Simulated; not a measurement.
# N6La3Li6, PBEsol: a self-consistent calculation at fixed positions

Program: an electronic-structure code (development build), plane waves with its own PAW datasets. The cell is a known structure type with other elements put in, at an estimated volume. It was generated, and needn't be a real material.

## Input

Lengths are in Å, energies in eV and positions fractional. Keys for the starting density, mixing and convergence are left out.

```yaml
crystal:
  lattice:
    - [3.190991, 5.526958, 0.0]
    - [-3.190991, 5.526958, 0.0]
    - [0.0, 0.0, 5.533113]
  atoms:
    - { symbol: "N", position: [0.34, 0.67, 0.27] }
    - { symbol: "N", position: [0.99, 0.34, 0.27] }
    - { symbol: "N", position: [0.67, 0.99, 0.27] }
    - { symbol: "N", position: [0.66, 0.33, 0.73] }
    - { symbol: "N", position: [0.01, 0.66, 0.73] }
    - { symbol: "N", position: [0.33, 0.01, 0.73] }
    - { symbol: La, position: [0.0, 0.0, 0.0] }
    - { symbol: La, position: [0.3333, 0.3334, 0.02] }
    - { symbol: La, position: [0.6667, 0.6666, 0.98] }
    - { symbol: Li, position: [0.35, 0.68, 0.63] }
    - { symbol: Li, position: [0.97, 0.35, 0.63] }
    - { symbol: Li, position: [0.68, 0.97, 0.63] }
    - { symbol: Li, position: [0.65, 0.32, 0.37] }
    - { symbol: Li, position: [0.03, 0.65, 0.37] }
    - { symbol: Li, position: [0.32, 0.03, 0.37] }
kpoints:
  mp_grid: { grid: [3, 3, 3], shift: [0.0, 0.0, 0.5] }
magnetization:
  spin_polarized: false
scf:
  occupations: { method: fermi_dirac }
  lower_state_search: "off"
hamiltonian:
  pseudopotentials: { kind: paw }
  xc: pbesol
basis:
  ecutwfc: 420
```

## Result

- Free energy: -21980.6309 eV per cell, -1465.3754 eV per atom (its zero depends on the PAW datasets)
- Energy extrapolated to zero smearing: -21980.3796 eV per cell
- Valence electrons: 81
- k-points at the start of the run: 14
- Spin: not polarised

Electrons near each atom are the smooth valence density's integral over a sphere (radii in Å: N 1.02, La 1.40, Li 1.40). The spheres may overlap, only waves up to 11 Å⁻¹ are summed, and the values aren't ionic charges.

| Atom | Electrons |
|---|---|
| N 1 | 4.65 |
| N 2 | 4.65 |
| N 3 | 4.65 |
| N 4 | 4.65 |
| N 5 | 4.65 |
| N 6 | 4.65 |
| La 7 | 8.32 |
| La 8 | 8.35 |
| La 9 | 8.35 |
| Li 10 | 3.36 |
| Li 11 | 3.36 |
| Li 12 | 3.36 |
| Li 13 | 3.36 |
| Li 14 | 3.36 |
| Li 15 | 3.36 |

Long-wave Fourier components of the smooth valence density, as its integral over the cell times exp(-iG·r), in electrons:

| h k l | d, Å | Re | Im |
|---|---|---|---|
| 0 0 1 | 5.533 | 9.73 | 0.00 |
| 0 1 0 | 5.527 | -0.35 | 0.00 |
| 1 0 0 | 5.527 | -0.34 | 0.00 |
| 1 1 0 | 5.527 | -0.34 | 0.00 |
| 0 1 1 | 3.910 | -1.22 | 0.00 |
| 0 1 -1 | 3.910 | 1.52 | 0.00 |
| 1 0 1 | 3.910 | -1.21 | 0.00 |
| 1 0 -1 | 3.910 | 1.53 | 0.00 |
| 1 1 1 | 3.910 | 1.53 | 0.00 |
| 1 1 -1 | 3.910 | -1.21 | 0.00 |
| 1 -1 0 | 3.191 | -3.23 | 0.00 |
| 1 2 0 | 3.191 | -3.23 | 0.00 |
| 2 1 0 | 3.191 | -3.23 | 0.00 |
| 0 0 2 | 2.767 | -8.87 | 0.00 |

This state isn't known to be the ground state.
